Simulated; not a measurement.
# Rb2H6Ge, r2SCAN: a self-consistent calculation at fixed positions

Program: an electronic-structure code (development build), plane waves with its own PAW datasets. The cell is a known structure type with other elements put in, at an estimated volume. It was generated, and needn't be a real material.

## Input

Lengths are in Å, energies in eV and positions fractional. Keys for the starting density, mixing and convergence are left out.

```yaml
crystal:
  lattice:
    - [5.524638, 0.0, 0.0]
    - [-2.762319, 4.784479, 0.0]
    - [0.0, 0.0, 4.54691]
  atoms:
    - { symbol: Rb, position: [0.3333, 0.6667, 0.695] }
    - { symbol: Rb, position: [0.6667, 0.3333, 0.305] }
    - { symbol: H, position: [0.144, 0.856, 0.213] }
    - { symbol: H, position: [0.144, 0.288, 0.213] }
    - { symbol: H, position: [0.712, 0.856, 0.213] }
    - { symbol: H, position: [0.856, 0.144, 0.787] }
    - { symbol: H, position: [0.288, 0.144, 0.787] }
    - { symbol: H, position: [0.856, 0.712, 0.787] }
    - { symbol: Ge, position: [0.0, 0.0, 0.0] }
kpoints:
  mp_grid: { grid: [4, 4, 4], shift: [0.0, 0.0, 0.0] }
magnetization:
  spin_polarized: false
scf:
  occupations: { method: fermi_dirac, width: 0.0206 }
  lower_state_search: "off"
hamiltonian:
  pseudopotentials: { kind: paw }
  xc: r2scan
basis:
  ecutwfc: 500
```

## Result

- Free energy: -10955.1823 eV per cell, -1217.2425 eV per atom (its zero depends on the PAW datasets)
- Energy extrapolated to zero smearing: -10955.1823 eV per cell
- Valence electrons: 38
- k-points at the start of the run: 24
- Spin: not polarised

Electrons near each atom are the smooth valence density's integral over a sphere (radii in Å: Rb 1.40, H 0.66, Ge 1.40). The spheres may overlap, only waves up to 11 Å⁻¹ are summed, and the values aren't ionic charges.

| Atom | Electrons |
|---|---|
| Rb 1 | 7.48 |
| Rb 2 | 7.48 |
| H 3 | 0.70 |
| H 4 | 0.70 |
| H 5 | 0.70 |
| H 6 | 0.70 |
| H 7 | 0.70 |
| H 8 | 0.70 |
| Ge 9 | 13.46 |

Long-wave Fourier components of the smooth valence density, as its integral over the cell times exp(-iG·r), in electrons:

| h k l | d, Å | Re | Im |
|---|---|---|---|
| 1 0 0 | 4.785 | 7.31 | 0.00 |
| 0 1 0 | 4.785 | 7.31 | 0.00 |
| 1 -1 0 | 4.785 | 7.30 | 0.00 |
| 0 0 1 | 4.547 | 8.69 | 0.00 |
| 0 1 1 | 3.296 | 5.38 | 0.00 |
| 0 1 -1 | 3.296 | 18.7 | 0.00 |
| 1 0 1 | 3.296 | 18.7 | 0.00 |
| 1 0 -1 | 3.296 | 5.38 | 0.00 |
| 1 -1 1 | 3.296 | 5.39 | 0.00 |
| 1 -1 -1 | 3.296 | 18.7 | 0.00 |
| 1 1 0 | 2.762 | 15.4 | 0.00 |
| 2 -1 0 | 2.762 | 15.4 | 0.00 |
| 1 -2 0 | 2.762 | 15.4 | 0.00 |
| 2 0 0 | 2.392 | 3.70 | 0.00 |

This state isn't known to be the ground state.
